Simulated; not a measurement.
# S4Sb4I4, a composed functional: a self-consistent calculation at fixed positions

Program: an electronic-structure code (development build), plane waves with its own PAW datasets. The cell matches entry 1537520 of the Crystallography Open Database, at 0.976 times its volume per atom.

## Input

Lengths are in Å, energies in eV and positions fractional. Keys for the starting density, mixing and convergence are left out.

```yaml
crystal:
  lattice:
    - [8.451438, 0.0, 0.0]
    - [0.0, 10.048482, 0.0]
    - [0.0, 0.0, 4.067006]
  atoms:
    - { symbol: S, position: [0.8404, 0.0498, 0.25] }
    - { symbol: S, position: [0.1596, 0.9502, 0.75] }
    - { symbol: S, position: [0.3404, 0.4502, 0.25] }
    - { symbol: S, position: [0.6596, 0.5498, 0.75] }
    - { symbol: Sb, position: [0.1189, 0.1243, 0.25] }
    - { symbol: Sb, position: [0.8811, 0.8757, 0.75] }
    - { symbol: Sb, position: [0.6189, 0.3757, 0.25] }
    - { symbol: Sb, position: [0.3811, 0.6243, 0.75] }
    - { symbol: I, position: [0.508, 0.8276, 0.25] }
    - { symbol: I, position: [0.492, 0.1724, 0.75] }
    - { symbol: I, position: [0.008, 0.6724, 0.25] }
    - { symbol: I, position: [0.992, 0.3276, 0.75] }
kpoints:
  mp_grid: { grid: [2, 2, 5], shift: [0.0, 0.0, 0.5] }
magnetization:
  spin_polarized: false
scf:
  occupations: { method: gaussian, width: 0.2601 }
  lower_state_search: "off"
hamiltonian:
  pseudopotentials: { kind: paw }
  xc:
    exchange: { pbe: { weight: 1.0, kappa: 1.036, mu: 0.2482 } }
    correlation: pbe
basis:
  ecutwfc: 420
```

## Result

- Free energy: -59871.8837 eV per cell, -4989.3236 eV per atom (its zero depends on the PAW datasets)
- Energy extrapolated to zero smearing: -59871.8837 eV per cell
- Valence electrons: 152
- k-points at the start of the run: 12
- Spin: not polarised

Electrons near each atom are the smooth valence density's integral over a sphere (radii in Å: S 1.32, Sb 1.40, I 1.40). The spheres may overlap, only waves up to 11 Å⁻¹ are summed, and the values aren't ionic charges.

| Atom | Electrons |
|---|---|
| S 1 | 5.31 |
| S 2 | 5.31 |
| S 3 | 5.31 |
| S 4 | 5.31 |
| Sb 5 | 12.91 |
| Sb 6 | 12.91 |
| Sb 7 | 12.91 |
| Sb 8 | 12.91 |
| I 9 | 15.09 |
| I 10 | 15.09 |
| I 11 | 15.09 |
| I 12 | 15.09 |

Long-wave Fourier components of the smooth valence density, as its integral over the cell times exp(-iG·r), in electrons:

| h k l | d, Å | Re | Im |
|---|---|---|---|
| 1 1 0 | 6.468 | 9.27 | 0.00 |
| 1 -1 0 | 6.468 | 9.27 | 0.00 |
| 0 2 0 | 5.024 | -16.2 | 0.00 |
| 1 2 0 | 4.319 | -24.3 | 0.00 |
| 1 -2 0 | 4.319 | 24.3 | 0.00 |
| 2 0 0 | 4.226 | 47.5 | 0.00 |
| 2 1 0 | 3.895 | -21.1 | 0.00 |
| 2 -1 0 | 3.895 | 21.1 | 0.00 |
| 0 1 1 | 3.770 | 8.96 | 0.00 |
| 0 1 -1 | 3.770 | -8.96 | 0.00 |
| 1 1 1 | 3.443 | -7.43 | 0.00 |
| 1 1 -1 | 3.443 | 7.43 | 0.00 |
| 1 -1 1 | 3.443 | -7.43 | 0.00 |
| 1 -1 -1 | 3.443 | 7.43 | 0.00 |

This state isn't known to be the ground state.
